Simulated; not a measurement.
# SeRb2Cl6, PBE: a self-consistent calculation at fixed positions

Program: an electronic-structure code (development build), plane waves with its own PAW datasets. The cell is strained, with displaced atoms. It was generated, and needn't be a real material.

## Input

Lengths are in Å, energies in eV and positions fractional. Keys for the starting density, mixing and convergence are left out.

```yaml
crystal:
  lattice:
    - [-0.161697, 4.957163, 5.172788]
    - [4.915653, -0.060103, 5.071194]
    - [4.8588, 4.798716, -0.00325]
  atoms:
    - { symbol: Se, position: [5.0e-05, 0.995769, 0.003414] }
    - { symbol: Rb, position: [0.2499, 0.245982, 0.239682] }
    - { symbol: Rb, position: [0.745533, 0.745675, 0.753207] }
    - { symbol: Cl, position: [0.754311, 0.237692, 0.244572] }
    - { symbol: Cl, position: [0.247099, 0.751096, 0.242226] }
    - { symbol: Cl, position: [0.235326, 0.760114, 0.764442] }
    - { symbol: Cl, position: [0.758554, 0.250653, 0.75026] }
    - { symbol: Cl, position: [0.239287, 0.239116, 0.765746] }
    - { symbol: Cl, position: [0.767896, 0.759079, 0.238959] }
kpoints:
  mp_grid: { grid: [3, 3, 3], shift: [0.5, 0.0, 0.5] }
magnetization:
  spin_polarized: false
scf:
  occupations: { method: fermi_dirac }
  lower_state_search: "off"
hamiltonian:
  pseudopotentials: { kind: paw }
  xc: pbe
basis:
  ecutwfc: 420
```

## Result

- Free energy: -18490.8506 eV per cell, -2054.5390 eV per atom (its zero depends on the PAW datasets)
- Energy extrapolated to zero smearing: -18490.8506 eV per cell
- Valence electrons: 76
- k-points at the start of the run: 14
- Spin: not polarised

Electrons near each atom are the smooth valence density's integral over a sphere (radii in Å: Se 1.40, Rb 1.40, Cl 1.28). The spheres may overlap, only waves up to 11 Å⁻¹ are summed, and the values aren't ionic charges.

| Atom | Electrons |
|---|---|
| Se 1 | 14.86 |
| Rb 2 | 7.45 |
| Rb 3 | 7.45 |
| Cl 4 | 6.19 |
| Cl 5 | 6.19 |
| Cl 6 | 6.20 |
| Cl 7 | 6.18 |
| Cl 8 | 6.17 |
| Cl 9 | 6.18 |

Long-wave Fourier components of the smooth valence density, as the integral over the cell of the density times exp(-iG·r), in electrons:

| h k l | d, Å | Re | Im |
|---|---|---|---|
| 1 0 0 | 5.934 | 16.0 | -0.01 |
| 0 1 0 | 5.779 | 15.5 | 0.32 |
| 0 0 1 | 5.684 | 16.4 | -0.29 |
| 1 1 1 | 5.680 | 15.8 | 0.00 |
| 1 1 0 | 5.122 | 11.5 | 0.19 |
| 0 1 1 | 4.964 | 11.5 | -0.23 |
| 1 0 1 | 4.904 | 11.3 | -1.19 |
| 1 0 -1 | 3.601 | 13.3 | -0.65 |
| 2 1 1 | 3.576 | 13.2 | 1.83 |
| 1 -1 0 | 3.568 | 13.1 | -0.79 |
| 1 2 1 | 3.529 | 13.1 | 1.28 |
| 0 1 -1 | 3.509 | 13.0 | 0.97 |
| 1 1 2 | 3.414 | 12.8 | 0.19 |
| 2 1 0 | 3.115 | 10.2 | 0.38 |

This state isn't known to be the ground state.
